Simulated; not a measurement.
# Na2Ge2Al2, PBE: a self-consistent calculation at fixed positions

Program: an electronic-structure code (development build), plane waves with its own PAW datasets. The cell is strained, with displaced atoms. It was generated, and needn't be a real material.

## Input

Lengths are in Å, energies in eV and positions fractional. Keys for the starting density, mixing and convergence are left out.

```yaml
crystal:
  lattice:
    - [4.084888, 0.010151, 0.046616]
    - [0.010151, 4.170576, -0.042754]
    - [0.083144, -0.076256, 7.33541]
  atoms:
    - { symbol: Na, position: [0.281468, 0.292048, 0.631916] }
    - { symbol: Na, position: [0.796876, 0.698616, 0.375896] }
    - { symbol: Ge, position: [0.262597, 0.167138, 0.20596] }
    - { symbol: Ge, position: [0.758686, 0.78795, 0.797443] }
    - { symbol: Al, position: [0.744009, 0.299379, 0.036561] }
    - { symbol: Al, position: [0.212798, 0.760797, 0.040385] }
kpoints:
  mp_grid: { grid: [5, 4, 3], shift: [0.5, 0.5, 0.5] }
magnetization:
  spin_polarized: false
scf:
  occupations: { method: fermi_dirac }
  lower_state_search: "off"
hamiltonian:
  pseudopotentials: { kind: paw }
  xc: pbe
basis:
  ecutwfc: 420
```

## Result

- Free energy: -12637.2741 eV per cell, -2106.2124 eV per atom (its zero depends on the PAW datasets)
- Energy extrapolated to zero smearing: -12637.2556 eV per cell
- Valence electrons: 52
- k-points at the start of the run: 30
- Spin: not polarised

Electrons near each atom are the smooth valence density's integral over a sphere (radii in Å: Na 1.40, Ge 1.40, Al 1.40). The spheres may overlap, only waves up to 11 Å⁻¹ are summed, and the values aren't ionic charges.

| Atom | Electrons |
|---|---|
| Na 1 | 8.28 |
| Na 2 | 8.31 |
| Ge 3 | 13.38 |
| Ge 4 | 12.91 |
| Al 5 | 2.23 |
| Al 6 | 2.45 |

Long-wave Fourier components of the smooth valence density, as the integral over the cell of the density times exp(-iG·r), in electrons:

| h k l | d, Å | Re | Im |
|---|---|---|---|
| 0 0 1 | 7.333 | 0.28 | -0.87 |
| 0 1 0 | 4.170 | 3.76 | 1.07 |
| 1 0 0 | 4.084 | 0.67 | -0.18 |
| 0 0 2 | 3.666 | -17.0 | -0.43 |
| 0 1 -1 | 3.658 | 14.1 | 2.93 |
| 1 0 1 | 3.603 | -11.0 | -1.03 |
| 0 1 1 | 3.593 | -4.24 | -2.08 |
| 1 0 -1 | 3.534 | 10.1 | 1.29 |
| 1 1 0 | 2.925 | -29.4 | 1.32 |
| 1 -1 0 | 2.910 | 28.3 | -7.37 |
| 0 1 -2 | 2.782 | 15.9 | 1.61 |
| 1 0 2 | 2.760 | -22.0 | 4.65 |
| 1 -1 1 | 2.734 | -13.5 | 3.66 |
| 0 1 2 | 2.725 | -26.8 | -1.50 |

This state isn't known to be the ground state.
